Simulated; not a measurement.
# La2Co2O6, r2SCAN +U: a self-consistent calculation at fixed positions

Program: an electronic-structure code (development build), plane waves with its own PAW datasets. The cell matches entry 4124852 of the Crystallography Open Database, at 1.042 times its volume per atom.

## Input

Lengths are in Å, energies in eV and positions fractional. Keys for the starting density, mixing and convergence are left out.

```yaml
crystal:
  lattice:
    - [3.87268915, 3.87268915, 0.0]
    - [3.87268915, -3.87268915, 0.0]
    - [0.0, 0.0, 3.87268915]
  atoms:
    - { symbol: La, position: [0.0, 0.0, 0.0] }
    - { symbol: La, position: [0.5, 0.5, 0.0] }
    - { symbol: Co, position: [0.0, 0.5, 0.5], spin: 3.0 }
    - { symbol: Co, position: [0.5, 0.0, 0.5], spin: -3.0 }
    - { symbol: O, position: [0.0, 0.5, 0.0] }
    - { symbol: O, position: [0.5, 0.0, 0.0] }
    - { symbol: O, position: [0.25, 0.75, 0.5] }
    - { symbol: O, position: [0.75, 0.25, 0.5] }
    - { symbol: O, position: [0.25, 0.25, 0.5] }
    - { symbol: O, position: [0.75, 0.75, 0.5] }
kpoints:
  mp_grid: { grid: [4, 4, 5], shift: [0.5, 0.5, 0.0] }
magnetization:
  spin_polarized: true
scf:
  occupations: { method: fermi_dirac }
hamiltonian:
  pseudopotentials: { kind: paw }
  xc: r2scan
  hubbard:
    projectors: all-electron-ortho-atomic
    sites: [{ species: Co, l: d, u_eff: 4.81 }]
basis:
  ecutwfc: 500
```

## Result

- Free energy: -26209.7142 eV per cell, -2620.9714 eV per atom (its zero depends on the PAW datasets)
- Energy extrapolated to zero smearing: -26209.6926 eV per cell
- Valence electrons: 92
- k-points at the start of the run: 40 (the crystal's symmetry wasn't imposed)
- Spin: collinear
- Total spin moment of the cell: about -4.0 μB

Electrons near each atom are the smooth valence density's integral over a sphere (radii in Å: La 1.40, Co 1.39, O 0.95). The spheres may overlap, only waves up to 11 Å⁻¹ are summed, and the values aren't ionic charges. The spin moments are the program's own, from other spheres that don't overlap.

| Atom | Electrons | Spin moment, μB |
|---|---|---|
| La 1 | 7.99 | -0.01 |
| La 2 | 7.99 | -0.01 |
| Co 3 | 17.51 | -2.15 |
| Co 4 | 17.51 | -2.15 |
| O 5 | 5.74 | 0.11 |
| O 6 | 5.74 | 0.11 |
| O 7 | 5.74 | 0.11 |
| O 8 | 5.74 | 0.11 |
| O 9 | 5.74 | 0.11 |
| O 10 | 5.74 | 0.11 |

Long-wave Fourier components of the smooth valence density, as its integral over the cell times exp(-iG·r), in electrons:

| h k l | d, Å | Re | Im |
|---|---|---|---|
| 0 0 1 | 3.873 | -26.4 | 0.00 |
| 1 1 0 | 3.873 | -26.5 | 0.00 |
| 1 -1 0 | 3.873 | -26.5 | 0.00 |
| 0 1 1 | 3.162 | -0.04 | 0.00 |
| 0 1 -1 | 3.162 | 0.04 | 0.00 |
| 0 2 0 | 2.738 | 21.9 | 0.00 |
| 1 1 1 | 2.738 | 21.8 | 0.00 |
| 1 1 -1 | 2.738 | 21.8 | 0.00 |
| 1 -1 1 | 2.738 | 21.8 | 0.00 |
| 1 -1 -1 | 2.738 | 21.8 | 0.00 |
| 2 0 0 | 2.738 | 21.8 | 0.00 |
| 0 2 1 | 2.236 | 4.35 | 0.00 |
| 0 2 -1 | 2.236 | 4.35 | 0.00 |
| 2 0 1 | 2.236 | 4.40 | 0.00 |

This state isn't known to be the ground state.
